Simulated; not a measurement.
# Na2O8Pt6, r2SCAN: a self-consistent calculation at fixed positions

Program: an electronic-structure code (development build), plane waves with its own PAW datasets. The cell is strained, with displaced atoms. It was generated, and needn't be a real material.

## Input

Lengths are in Å, energies in eV and positions fractional. Keys for the starting density, mixing and convergence are left out.

```yaml
crystal:
  lattice:
    - [5.852013, -0.014549, 0.022878]
    - [-0.014549, 5.857096, 0.008259]
    - [0.022878, 0.008259, 5.864105]
  atoms:
    - { symbol: Na, position: [0.000108, 0.00199, 0.999126] }
    - { symbol: Na, position: [0.468166, 0.512521, 0.532937] }
    - { symbol: O, position: [0.270513, 0.26528, 0.226492] }
    - { symbol: O, position: [0.282276, 0.712039, 0.679031] }
    - { symbol: O, position: [0.747417, 0.743623, 0.229375] }
    - { symbol: O, position: [0.740033, 0.237019, 0.756567] }
    - { symbol: O, position: [0.766488, 0.736988, 0.74914] }
    - { symbol: O, position: [0.734046, 0.26866, 0.249873] }
    - { symbol: O, position: [0.229643, 0.224743, 0.791804] }
    - { symbol: O, position: [0.264536, 0.716008, 0.219753] }
    - { symbol: Pt, position: [0.267631, 0.985042, 0.513476] }
    - { symbol: Pt, position: [0.454637, 0.741687, 0.038696] }
    - { symbol: Pt, position: [0.756236, 0.016554, 0.538676] }
    - { symbol: Pt, position: [0.50694, 0.247575, 0.998775] }
    - { symbol: Pt, position: [0.985987, 0.542568, 0.77156] }
    - { symbol: Pt, position: [0.017369, 0.546778, 0.225609] }
kpoints:
  mp_grid: { grid: [3, 3, 3], shift: [0.0, 0.0, 0.5] }
magnetization:
  spin_polarized: false
scf:
  occupations: { method: fermi_dirac }
  lower_state_search: "off"
hamiltonian:
  pseudopotentials: { kind: paw }
  xc: r2scan
basis:
  ecutwfc: 500
```

## Result

- Free energy: -82728.1324 eV per cell, -5170.5083 eV per atom (its zero depends on the PAW datasets)
- Energy extrapolated to zero smearing: -82727.9997 eV per cell
- Valence electrons: 174
- k-points at the start of the run: 14
- Spin: not polarised

Electrons near each atom are the smooth valence density's integral over a sphere (radii in Å: Na 1.40, O 0.95, Pt 1.40). The spheres may overlap, only waves up to 11 Å⁻¹ are summed, and the values aren't ionic charges.

| Atom | Electrons |
|---|---|
| Na 1 | 8.43 |
| Na 2 | 8.90 |
| O 3 | 5.66 |
| O 4 | 5.77 |
| O 5 | 5.66 |
| O 6 | 5.82 |
| O 7 | 5.87 |
| O 8 | 5.60 |
| O 9 | 5.61 |
| O 10 | 6.44 |
| Pt 11 | 17.03 |
| Pt 12 | 18.14 |
| Pt 13 | 17.16 |
| Pt 14 | 17.42 |
| Pt 15 | 17.46 |
| Pt 16 | 17.51 |

Long-wave Fourier components of the smooth valence density, as its integral over the cell times exp(-iG·r), in electrons:

| h k l | d, Å | Re | Im |
|---|---|---|---|
| 0 0 1 | 5.864 | 6.46 | 2.64 |
| 0 1 0 | 5.857 | -2.45 | 8.53 |
| 1 0 0 | 5.852 | -2.49 | -5.30 |
| 1 0 1 | 4.158 | -12.0 | 1.79 |
| 1 -1 0 | 4.150 | -17.9 | -3.83 |
| 0 1 1 | 4.150 | -11.6 | 2.12 |
| 0 1 -1 | 4.138 | -19.4 | -7.75 |
| 1 1 0 | 4.129 | -4.18 | 10.1 |
| 1 0 -1 | 4.126 | -0.36 | -4.65 |
| 1 -1 1 | 3.393 | 1.95 | -1.48 |
| 1 1 1 | 3.388 | -4.44 | 1.31 |
| 1 -1 -1 | 3.382 | -1.51 | -6.30 |
| 1 1 -1 | 3.364 | -3.16 | 1.42 |
| 0 0 2 | 2.932 | 0.52 | -19.4 |

This state isn't known to be the ground state.
